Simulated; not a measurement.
# SrCuO2, r2SCANh: a self-consistent calculation at fixed positions

Program: an electronic-structure code (development build), plane waves with its own PAW datasets. The cell is a known structure type with other elements put in, at an estimated volume. It was generated, and needn't be a real material.

## Input

Lengths are in Å, energies in eV and positions fractional. Keys for the starting density, mixing and convergence are left out.

```yaml
crystal:
  lattice:
    - [0.88279068, -3.1479921, 0.0]
    - [0.0, 1.69777171, -2.79405286]
    - [5.17143492, 3.1479921, 0.0]
  atoms:
    - { symbol: Sr, position: [0.0, 0.0, 0.0] }
    - { symbol: Cu, position: [0.5, 0.5, 0.5], spin: 1.0 }
    - { symbol: O, position: [0.222, 0.778, 0.666] }
    - { symbol: O, position: [0.778, 0.222, 0.334] }
kpoints:
  mp_grid: { grid: [6, 6, 3], shift: [0, 0, 0] }
magnetization:
  spin_polarized: true
scf:
  occupations: { method: gaussian, width: 0.1236 }
hamiltonian:
  pseudopotentials: { kind: paw }
  xc: r2scanh
basis:
  ecutwfc: 500
```

## Result

- Free energy: -11322.0950 eV per cell, -2830.5237 eV per atom (its zero depends on the PAW datasets)
- Energy extrapolated to zero smearing: -11322.0950 eV per cell
- Valence electrons: 41
- k-points at the start of the run: 34
- Spin: collinear
- Total spin moment of the cell: about 1.0 μB

Electrons near each atom are the smooth valence density's integral over a sphere (radii in Å: Sr 1.40, Cu 1.40, O 0.95). The spheres may overlap, only waves up to 11 Å⁻¹ are summed, and the values aren't ionic charges. The spin moments are the program's own, from other spheres that don't overlap.

| Atom | Electrons | Spin moment, μB |
|---|---|---|
| Sr 1 | 8.05 | 0.00 |
| Cu 2 | 18.59 | 0.74 |
| O 3 | 5.66 | 0.14 |
| O 4 | 5.66 | 0.14 |

Long-wave Fourier components of the smooth valence density, as the integral over the cell of the density times exp(-iG·r), in electrons:

| h k l | d, Å | Re | Im |
|---|---|---|---|
| 0 0 1 | 5.752 | -15.5 | 0.00 |
| 0 0 2 | 2.876 | 14.0 | 0.00 |
| 0 1 0 | 2.794 | -8.21 | 0.00 |
| 1 0 0 | 2.794 | -8.21 | 0.00 |
| 1 -1 -1 | 2.794 | -8.24 | 0.00 |
| 0 1 1 | 2.690 | 9.87 | 0.00 |
| 1 0 -1 | 2.690 | 9.87 | 0.00 |
| 1 -1 0 | 2.690 | 9.84 | 0.00 |
| 1 0 1 | 2.367 | 21.8 | 0.00 |
| 1 -1 -2 | 2.367 | 22.0 | 0.00 |
| 0 1 -1 | 2.367 | 21.8 | 0.00 |
| 0 1 2 | 2.189 | -4.20 | 0.00 |
| 1 -1 1 | 2.189 | -4.14 | 0.00 |
| 1 0 -2 | 2.189 | -4.20 | 0.00 |

This state isn't known to be the ground state.
